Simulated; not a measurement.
# PbTiO3, revPBE: a self-consistent calculation at fixed positions

Program: an electronic-structure code (development build), plane waves with its own PAW datasets. The cell matches entry 2107522 of the Crystallography Open Database, at 0.963 times its volume per atom.

## Input

Lengths are in Å, energies in eV and positions fractional. Keys for the starting density, mixing and convergence are left out.

```yaml
crystal:
  lattice:
    - [3.85537776, 0.0, 0.0]
    - [0.0, 3.85537776, 0.0]
    - [0.0, 0.0, 4.08881559]
  atoms:
    - { symbol: Pb, position: [0.0, 0.0, 0.0] }
    - { symbol: Ti, position: [0.5, 0.5, 0.5368] }
    - { symbol: O, position: [0.5, 0.5, 0.11] }
    - { symbol: O, position: [0.5, 0.0, 0.609] }
    - { symbol: O, position: [0.0, 0.5, 0.609] }
kpoints:
  mp_grid: { grid: [5, 5, 5], shift: [0.0, 0.0, 0.5] }
magnetization:
  spin_polarized: false
scf:
  occupations: { method: fermi_dirac, width: 0.0854 }
  lower_state_search: "off"
hamiltonian:
  pseudopotentials: { kind: paw }
  xc: revpbe
basis:
  ecutwfc: 420
```

## Result

- Free energy: -16129.9104 eV per cell, -3225.9821 eV per atom (its zero depends on the PAW datasets)
- Energy extrapolated to zero smearing: -16129.9104 eV per cell
- Valence electrons: 44
- k-points at the start of the run: 18
- Spin: not polarised

Electrons near each atom are the smooth valence density's integral over a sphere (radii in Å: Pb 1.40, Ti 1.40, O 0.95). The spheres may overlap, only waves up to 11 Å⁻¹ are summed, and the values aren't ionic charges.

| Atom | Electrons |
|---|---|
| Pb 1 | 11.86 |
| Ti 2 | 12.28 |
| O 3 | 5.74 |
| O 4 | 5.74 |
| O 5 | 5.74 |

Long-wave Fourier components of the smooth valence density, as its integral over the cell times exp(-iG·r), in electrons:

| h k l | d, Å | Re | Im |
|---|---|---|---|
| 0 0 1 | 4.089 | -3.01 | 5.20 |
| 0 1 0 | 3.855 | -4.35 | 0.00 |
| 1 0 0 | 3.855 | -4.35 | 0.00 |
| 0 1 1 | 2.805 | 10.3 | 1.18 |
| 0 1 -1 | 2.805 | 10.3 | -1.18 |
| 1 0 1 | 2.805 | 10.3 | 1.18 |
| 1 0 -1 | 2.805 | 10.3 | -1.18 |
| 1 1 0 | 2.726 | 9.14 | 0.00 |
| 1 -1 0 | 2.726 | 9.14 | 0.00 |
| 1 1 1 | 2.268 | 8.12 | -5.56 |
| 1 1 -1 | 2.268 | 8.12 | 5.56 |
| 1 -1 1 | 2.268 | 8.12 | -5.56 |
| 1 -1 -1 | 2.268 | 8.12 | 5.56 |
| 0 0 2 | 2.044 | 10.7 | -11.5 |

This state isn't known to be the ground state.
